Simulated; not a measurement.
# S4Tl3Ta, r2SCAN: a self-consistent calculation at fixed positions

Program: an electronic-structure code (development build), plane waves with its own PAW datasets. The cell is strained, with displaced atoms. It was generated, and needn't be a real material.

## Input

Lengths are in Å, energies in eV and positions fractional. Keys for the starting density, mixing and convergence are left out.

```yaml
crystal:
  lattice:
    - [-3.967269, 3.981834, 3.835274]
    - [4.097134, -3.932205, 3.91551]
    - [3.849916, 3.814853, -3.785646]
  atoms:
    - { symbol: S, position: [0.365881, 0.355904, 0.333029] }
    - { symbol: S, position: [0.656016, 0.981576, 0.004667] }
    - { symbol: S, position: [0.995137, 0.00837, 0.661611] }
    - { symbol: S, position: [0.977384, 0.613872, 0.991432] }
    - { symbol: Tl, position: [0.004318, 0.506824, 0.470616] }
    - { symbol: Tl, position: [0.503565, 0.017725, 0.487521] }
    - { symbol: Tl, position: [0.499227, 0.5138, 0.99986] }
    - { symbol: Ta, position: [0.991655, 0.989283, 0.985055] }
kpoints:
  mp_grid: { grid: [3, 3, 4], shift: [0.0, 0.5, 0.0] }
magnetization:
  spin_polarized: false
scf:
  occupations: { method: fermi_dirac }
  lower_state_search: "off"
hamiltonian:
  pseudopotentials: { kind: paw }
  xc: r2scan
basis:
  ecutwfc: 500
```

## Result

- Free energy: -47948.9880 eV per cell, -5993.6235 eV per atom (its zero depends on the PAW datasets)
- Energy extrapolated to zero smearing: -47948.9880 eV per cell
- Valence electrons: 76
- k-points at the start of the run: 19
- Spin: not polarised

Electrons near each atom are the smooth valence density's integral over a sphere (radii in Å: S 1.32, Tl 1.40, Ta 1.40). The spheres may overlap, only waves up to 11 Å⁻¹ are summed, and the values aren't ionic charges.

| Atom | Electrons |
|---|---|
| S 1 | 5.24 |
| S 2 | 5.34 |
| S 3 | 5.43 |
| S 4 | 5.19 |
| Tl 5 | 11.12 |
| Tl 6 | 11.13 |
| Tl 7 | 11.17 |
| Ta 8 | 11.21 |

Long-wave Fourier components of the smooth valence density, as the integral over the cell of the density times exp(-iG·r), in electrons:

| h k l | d, Å | Re | Im |
|---|---|---|---|
| 1 -1 0 | 5.648 | 4.07 | 0.45 |
| 0 1 0 | 5.640 | 2.64 | 0.55 |
| 1 0 0 | 5.532 | 3.41 | 1.65 |
| 0 0 1 | 5.480 | 4.64 | -1.71 |
| 0 1 -1 | 5.458 | 2.97 | -0.33 |
| 1 0 -1 | 5.455 | 4.25 | -0.12 |
| 1 -1 -1 | 3.970 | 26.6 | -0.87 |
| 1 -1 1 | 3.897 | 25.7 | 4.93 |
| 1 1 -1 | 3.874 | 23.2 | -5.04 |
| 1 -2 0 | 3.281 | -0.02 | 5.97 |
| 0 1 1 | 3.229 | -2.57 | 10.5 |
| 1 -2 1 | 3.224 | -0.49 | 7.38 |
| 2 -1 -1 | 3.222 | -2.16 | -10.9 |
| 2 -1 0 | 3.217 | -2.69 | -6.71 |

This state isn't known to be the ground state.
